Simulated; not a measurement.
# Tb3Os3SiGa2, PBE: a self-consistent calculation at fixed positions

Program: an electronic-structure code (development build), plane waves with its own PAW datasets. The cell is a known structure type with other elements put in, then strained and with its atoms displaced. It was generated, and needn't be a real material.

## Input

Lengths are in Å, energies in eV and positions fractional. Keys for the starting density, mixing and convergence are left out.

```yaml
crystal:
  lattice:
    - [6.835406, -0.013849, 0.017749]
    - [-3.429697, 5.951689, -0.024013]
    - [0.010852, -0.010688, 4.181602]
  atoms:
    - { symbol: Tb, position: [0.520938, 0.988101, 0.539904] }
    - { symbol: Tb, position: [0.42171, 0.402732, 0.550944] }
    - { symbol: Tb, position: [0.003377, 0.583789, 0.53838] }
    - { symbol: Os, position: [0.213468, 0.953045, 0.022367] }
    - { symbol: Os, position: [0.775953, 0.778515, 0.964532] }
    - { symbol: Os, position: [0.010387, 0.250847, 0.952404] }
    - { symbol: Si, position: [0.984095, 0.981526, 0.49949] }
    - { symbol: Ga, position: [0.354733, 0.687643, 0.968878] }
    - { symbol: Ga, position: [0.660656, 0.325065, 0.977848] }
kpoints:
  mp_grid: { grid: [3, 3, 4], shift: [0.0, 0.5, 0.5] }
magnetization:
  spin_polarized: false
scf:
  occupations: { method: fermi_dirac }
  lower_state_search: "off"
hamiltonian:
  pseudopotentials: { kind: paw }
  xc: pbe
basis:
  ecutwfc: 420
```

## Result

- Free energy: -72172.6461 eV per cell, -8019.1829 eV per atom (its zero depends on the PAW datasets)
- Energy extrapolated to zero smearing: -72171.5391 eV per cell
- Valence electrons: 135
- k-points at the start of the run: 18
- Spin: not polarised

Electrons near each atom are the smooth valence density's integral over a sphere (radii in Å: Tb 1.40, Os 1.40, Si 1.40, Ga 1.40). The spheres may overlap, only waves up to 11 Å⁻¹ are summed, and the values aren't ionic charges.

| Atom | Electrons |
|---|---|
| Tb 1 | 17.12 |
| Tb 2 | 17.00 |
| Tb 3 | 17.07 |
| Os 4 | 14.91 |
| Os 5 | 14.88 |
| Os 6 | 14.71 |
| Si 7 | 3.62 |
| Ga 8 | 12.51 |
| Ga 9 | 12.29 |

Long-wave Fourier components of the smooth valence density, as its integral over the cell times exp(-iG·r), in electrons:

| h k l | d, Å | Re | Im |
|---|---|---|---|
| 0 1 0 | 5.945 | -2.61 | 4.58 |
| 1 -1 0 | 5.936 | -9.37 | -6.25 |
| 1 0 0 | 5.915 | -5.71 | -5.72 |
| 0 0 1 | 4.181 | 12.0 | 19.7 |
| 1 -2 0 | 3.434 | -6.45 | 4.33 |
| 1 -1 1 | 3.430 | 5.92 | 3.90 |
| 0 1 -1 | 3.428 | 9.05 | 8.04 |
| 1 1 0 | 3.422 | -2.75 | 1.70 |
| 1 0 1 | 3.418 | 10.2 | 1.69 |
| 2 -1 0 | 3.418 | 2.29 | 2.91 |
| 0 1 1 | 3.412 | 11.4 | -2.28 |
| 1 0 -1 | 3.411 | 13.3 | 6.60 |
| 1 -1 -1 | 3.407 | 13.3 | 5.64 |
| 0 2 0 | 2.972 | 0.36 | 12.1 |

This state isn't known to be the ground state.
